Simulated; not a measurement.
# SrSn3, r2SCAN: a self-consistent calculation at fixed positions

Program: an electronic-structure code (development build), plane waves with its own PAW datasets. The cell is a known structure type with other elements put in, at an estimated volume. It was generated, and needn't be a real material.

## Input

Lengths are in Å, energies in eV and positions fractional. Keys for the starting density, mixing and convergence are left out.

```yaml
crystal:
  lattice:
    - [4.764843, 0.0, 0.0]
    - [0.0, 4.764843, 0.0]
    - [0.0, 0.0, 4.764843]
  atoms:
    - { symbol: Sr, position: [0.0, 0.0, 0.0] }
    - { symbol: Sn, position: [0.0, 0.5, 0.5] }
    - { symbol: Sn, position: [0.5, 0.0, 0.5] }
    - { symbol: Sn, position: [0.5, 0.5, 0.0] }
kpoints:
  mp_grid: { grid: [4, 4, 4], shift: [0.5, 0.5, 0.5] }
magnetization:
  spin_polarized: false
scf:
  occupations: { method: gaussian, width: 0.0734 }
  lower_state_search: "off"
hamiltonian:
  pseudopotentials: { kind: paw }
  xc: r2scan
basis:
  ecutwfc: 500
```

## Result

- Free energy: -21672.5455 eV per cell, -5418.1364 eV per atom (its zero depends on the PAW datasets)
- Energy extrapolated to zero smearing: -21672.5403 eV per cell
- Valence electrons: 52
- k-points at the start of the run: 4
- Spin: not polarised

Electrons near each atom are the smooth valence density's integral over a sphere (radii in Å: Sr 1.40, Sn 1.40). The spheres may overlap, only waves up to 11 Å⁻¹ are summed, and the values aren't ionic charges.

| Atom | Electrons |
|---|---|
| Sr 1 | 8.13 |
| Sn 2 | 12.20 |
| Sn 3 | 12.20 |
| Sn 4 | 12.20 |

Long-wave Fourier components of the smooth valence density, as the integral over the cell of the density times exp(-iG·r), in electrons:

| h k l | d, Å | Re | Im |
|---|---|---|---|
| 0 0 1 | 4.765 | -3.98 | 0.00 |
| 0 1 0 | 4.765 | -3.98 | 0.00 |
| 1 0 0 | 4.765 | -3.98 | 0.00 |
| 0 1 1 | 3.369 | -3.77 | 0.00 |
| 0 1 -1 | 3.369 | -3.77 | 0.00 |
| 1 0 1 | 3.369 | -3.77 | 0.00 |
| 1 0 -1 | 3.369 | -3.77 | 0.00 |
| 1 1 0 | 3.369 | -3.77 | 0.00 |
| 1 -1 0 | 3.369 | -3.77 | 0.00 |
| 1 1 1 | 2.751 | 26.6 | 0.00 |
| 1 1 -1 | 2.751 | 26.6 | 0.00 |
| 1 -1 1 | 2.751 | 26.6 | 0.00 |
| 1 -1 -1 | 2.751 | 26.6 | 0.00 |
| 0 0 2 | 2.382 | 22.6 | 0.00 |

This state isn't known to be the ground state.
